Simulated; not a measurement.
# Sm5ErGe10, r2SCAN: a self-consistent calculation at fixed positions

Program: an electronic-structure code (development build), plane waves with its own PAW datasets. The cell is a crystal's, with a point defect. It was generated, and needn't be a real material.

## Input

Lengths are in Å, energies in eV and positions fractional. Keys for the starting density, mixing and convergence are left out.

```yaml
crystal:
  lattice:
    - [-5.883075, -0.042912, 0.094551]
    - [2.828989, 0.058714, 7.106068]
    - [3.005874, 8.629953, -0.000347]
  atoms:
    - { symbol: Sm, position: [0.991792, 0.987689, 0.993285] }
    - { symbol: Sm, position: [0.276156, 0.495899, 0.504673] }
    - { symbol: Sm, position: [0.58899, 0.517056, 0.184511] }
    - { symbol: Sm, position: [0.900831, 0.478752, 0.81907] }
    - { symbol: Er, position: [0.337097, 0.0307, 0.665523] }
    - { symbol: Sm, position: [0.688557, 0.03283, 0.328643] }
    - { symbol: Ge, position: [0.422198, 0.890074, 0.000159] }
    - { symbol: Ge, position: [0.716883, 0.400299, 0.500234] }
    - { symbol: Ge, position: [0.916905, 0.329287, 0.12693] }
    - { symbol: Ge, position: [0.387896, 0.332316, 0.860045] }
    - { symbol: Ge, position: [0.814882, 0.826381, 0.619641] }
    - { symbol: Ge, position: [0.041439, 0.830047, 0.349667] }
    - { symbol: Ge, position: [0.183001, 0.664713, 0.172052] }
    - { symbol: Ge, position: [0.477568, 0.669077, 0.812617] }
    - { symbol: Ge, position: [0.917956, 0.195469, 0.659556] }
    - { symbol: Ge, position: [0.226629, 0.166926, 0.341678] }
kpoints:
  mp_grid: { grid: [4, 3, 2], shift: [0.5, 0.0, 0.5] }
magnetization:
  spin_polarized: false
scf:
  occupations: { method: fermi_dirac }
  lower_state_search: standard
hamiltonian:
  pseudopotentials: { kind: paw }
  xc: r2scan
basis:
  ecutwfc: 500
```

## Result

- Free energy: -96401.6295 eV per cell, -6025.1018 eV per atom (its zero depends on the PAW datasets)
- Energy extrapolated to zero smearing: -96401.0575 eV per cell
- Valence electrons: 242
- k-points at the start of the run: 12
- Spin: not polarised

Electrons near each atom are the smooth valence density's integral over a sphere (radii in Å: Sm 1.40, Er 1.40, Ge 1.40). The spheres may overlap, only waves up to 11 Å⁻¹ are summed, and the values aren't ionic charges.

| Atom | Electrons |
|---|---|
| Sm 1 | 13.70 |
| Sm 2 | 13.75 |
| Sm 3 | 13.72 |
| Sm 4 | 13.78 |
| Er 5 | 20.00 |
| Sm 6 | 13.74 |
| Ge 7 | 12.98 |
| Ge 8 | 13.15 |
| Ge 9 | 13.05 |
| Ge 10 | 13.05 |
| Ge 11 | 12.89 |
| Ge 12 | 13.05 |
| Ge 13 | 13.10 |
| Ge 14 | 13.02 |
| Ge 15 | 13.18 |
| Ge 16 | 13.12 |

Long-wave Fourier components of the smooth valence density, as its integral over the cell times exp(-iG·r), in electrons:

| h k l | d, Å | Re | Im |
|---|---|---|---|
| 0 0 1 | 8.607 | -8.21 | 5.52 |
| 0 1 0 | 7.150 | 2.53 | -6.51 |
| 0 1 1 | 5.530 | -1.52 | 13.9 |
| 0 1 -1 | 5.471 | -12.8 | 9.59 |
| 1 0 -1 | 5.255 | -5.07 | 7.76 |
| 1 0 0 | 5.225 | 5.56 | -8.39 |
| 1 -1 -1 | 5.160 | -8.78 | 2.80 |
| 1 -1 0 | 5.108 | 2.44 | -3.63 |
| 0 0 2 | 4.304 | -13.4 | -7.23 |
| 1 0 -2 | 3.990 | -8.16 | 12.8 |
| 1 -1 -2 | 3.960 | -6.35 | -16.0 |
| 1 0 1 | 3.952 | -4.83 | -19.8 |
| 1 -1 1 | 3.890 | -11.4 | 15.9 |
| 0 1 2 | 3.705 | 4.19 | -2.17 |

This state isn't known to be the ground state.
